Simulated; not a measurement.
# TlNa, a composed functional: a self-consistent calculation at fixed positions

Program: an electronic-structure code (development build), plane waves with its own PAW datasets. The system is an isolated atom, molecule or cluster in a periodic box.

## Input

Lengths are in Å, energies in eV and positions fractional. Keys for the starting density, mixing and convergence are left out.

```yaml
crystal:
  lattice:
    - [12.273282, 0.0, 0.0]
    - [0.0, 12.329311, 0.0]
    - [0.0, 0.0, 14.087557]
  atoms:
    - { symbol: Tl, position: [0.588465454, 0.412281693, 0.361030061], spin: 1.0 }
    - { symbol: Na, position: [0.411534546, 0.587718307, 0.638969939], spin: 1.0 }
kpoints:
  mp_grid: { grid: [1, 1, 1], shift: [0, 0, 0] }
magnetization:
  spin_polarized: true
scf:
  occupations: { method: fermi_dirac }
hamiltonian:
  pseudopotentials: { kind: paw }
  xc:
    exchange: pbe
    correlation: pbe
    exx: { coeff: 0.324, omega: 0.178 }
basis:
  ecutwfc: 420
```

## Result

- Free energy: -12932.4852 eV per cell, -6466.2426 eV per atom (its zero depends on the PAW datasets)
- Valence electrons: 22
- k-points at the start of the run: 1
- Spin: collinear
- Total spin moment of the cell: about 0.0 μB

Electrons near each atom are the smooth valence density's integral over a sphere (radii in Å: Tl 1.40, Na 1.40). The spheres may overlap, only waves up to 11 Å⁻¹ are summed, and the values aren't ionic charges. The spin moments are the program's own, from other spheres that don't overlap.

| Atom | Electrons | Spin moment, μB |
|---|---|---|
| Tl 1 | 11.13 | -0.57 |
| Na 2 | 8.15 | 0.49 |

Long-wave Fourier components of the smooth valence density, as its integral over the cell times exp(-iG·r), in electrons:

| h k l | d, Å | Re | Im |
|---|---|---|---|
| 0 0 1 | 14.088 | -13.7 | -2.80 |
| 0 1 0 | 12.329 | -18.0 | -1.91 |
| 1 0 0 | 12.273 | -17.9 | 1.92 |
| 0 1 1 | 9.278 | 3.04 | 3.27 |
| 0 1 -1 | 9.278 | 19.5 | -1.11 |
| 1 0 1 | 9.254 | 19.5 | 1.09 |
| 1 0 -1 | 9.254 | 2.95 | -3.26 |
| 1 1 0 | 8.698 | 20.4 | -0.02 |
| 1 -1 0 | 8.698 | 9.11 | -2.97 |
| 1 1 1 | 7.401 | -12.8 | -2.45 |
| 1 1 -1 | 7.401 | -12.7 | 2.46 |
| 1 -1 1 | 7.401 | -19.3 | 0.75 |
| 1 -1 -1 | 7.401 | 7.66 | 2.67 |
| 0 0 2 | 7.044 | -3.32 | 2.89 |

This state isn't known to be the ground state.
